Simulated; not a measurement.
# SiReF6, PBE with spin-orbit coupling: a self-consistent calculation at fixed positions

Program: an electronic-structure code (development build), plane waves with its own PAW datasets. The cell is a known structure type with other elements put in, at an estimated volume. It was generated, and needn't be a real material.

## Input

Lengths are in Å, energies in eV and positions fractional. Keys for the starting density, mixing and convergence are left out.

```yaml
crystal:
  lattice:
    - [2.658548, 4.604733, 0.0]
    - [-2.658548, 4.604733, 0.0]
    - [0.0, -3.069822, 4.631082]
  atoms:
    - { symbol: Si, position: [0.0, 0.0, 0.0] }
    - { symbol: Re, position: [0.5, 0.5, 0.5], spin: 2, spin_axis: [0.5, 0.86603, 0.0] }
    - { symbol: F, position: [0.421, 0.809, 0.249] }
    - { symbol: F, position: [0.019, 0.421, 0.249] }
    - { symbol: F, position: [0.809, 0.019, 0.249] }
    - { symbol: F, position: [0.579, 0.191, 0.751] }
    - { symbol: F, position: [0.981, 0.579, 0.751] }
    - { symbol: F, position: [0.191, 0.981, 0.751] }
kpoints:
  mp_grid: { grid: [4, 4, 4], shift: [0.0, 0.0, 0.5] }
magnetization:
  noncollinear: true
  spin_orbit: true
scf:
  occupations: { method: fermi_dirac }
hamiltonian:
  pseudopotentials: { kind: paw_fr }
  xc: pbe
basis:
  ecutwfc: 420
```

## Result

- Free energy: -16376.2727 eV per cell, -2047.0341 eV per atom (its zero depends on the PAW datasets)
- Energy extrapolated to zero smearing: -16376.2378 eV per cell
- Valence electrons: 61
- k-points at the start of the run: 32
- Spin: spinor wavefunctions
- Total spin moment of the cell: about (4.3, -0.6, -1.1) μB

Electrons near each atom are the smooth valence density's integral over a sphere (radii in Å: Si 1.40, Re 1.40, F 0.96). The spheres may overlap, only waves up to 11 Å⁻¹ are summed, and the values aren't ionic charges. The spin moments are the program's own, under a smooth weight round each atom that overlaps its neighbours', so an atom can show some of a neighbour's spin and they needn't add up to the total.

| Atom | Electrons | Spin moment (x, y, z), μB |
|---|---|---|
| Si 1 | 3.33 | 0.10, -0.03, -0.02 |
| Re 2 | 12.78 | 2.73, -0.38, -0.72 |
| F 3 | 6.63 | 0.12, -0.02, -0.03 |
| F 4 | 6.63 | 0.12, -0.02, -0.03 |
| F 5 | 6.63 | 0.12, -0.02, -0.04 |
| F 6 | 6.63 | 0.12, -0.02, -0.03 |
| F 7 | 6.63 | 0.12, -0.02, -0.03 |
| F 8 | 6.63 | 0.12, -0.02, -0.04 |

Long-wave Fourier components of the smooth valence density, as its integral over the cell times exp(-iG·r), in electrons:

| h k l | d, Å | Re | Im |
|---|---|---|---|
| 0 0 1 | 4.631 | -8.89 | 0.00 |
| 0 1 0 | 4.371 | -3.02 | 0.00 |
| 1 0 0 | 4.371 | -3.03 | 0.00 |
| 1 1 -1 | 4.371 | -3.03 | 0.00 |
| 0 1 -1 | 3.838 | 7.25 | 0.00 |
| 1 0 -1 | 3.838 | 7.24 | 0.00 |
| 1 1 0 | 3.838 | 7.25 | 0.00 |
| 0 1 1 | 2.773 | 11.6 | 0.00 |
| 1 0 1 | 2.773 | 11.6 | 0.00 |
| 1 1 -2 | 2.773 | 11.6 | 0.00 |
| 1 -1 0 | 2.659 | -5.75 | 0.00 |
| 1 2 -1 | 2.659 | -5.75 | 0.00 |
| 2 1 -1 | 2.659 | -5.75 | 0.00 |
| 0 1 -2 | 2.379 | -10.5 | 0.00 |

This state isn't known to be the ground state.
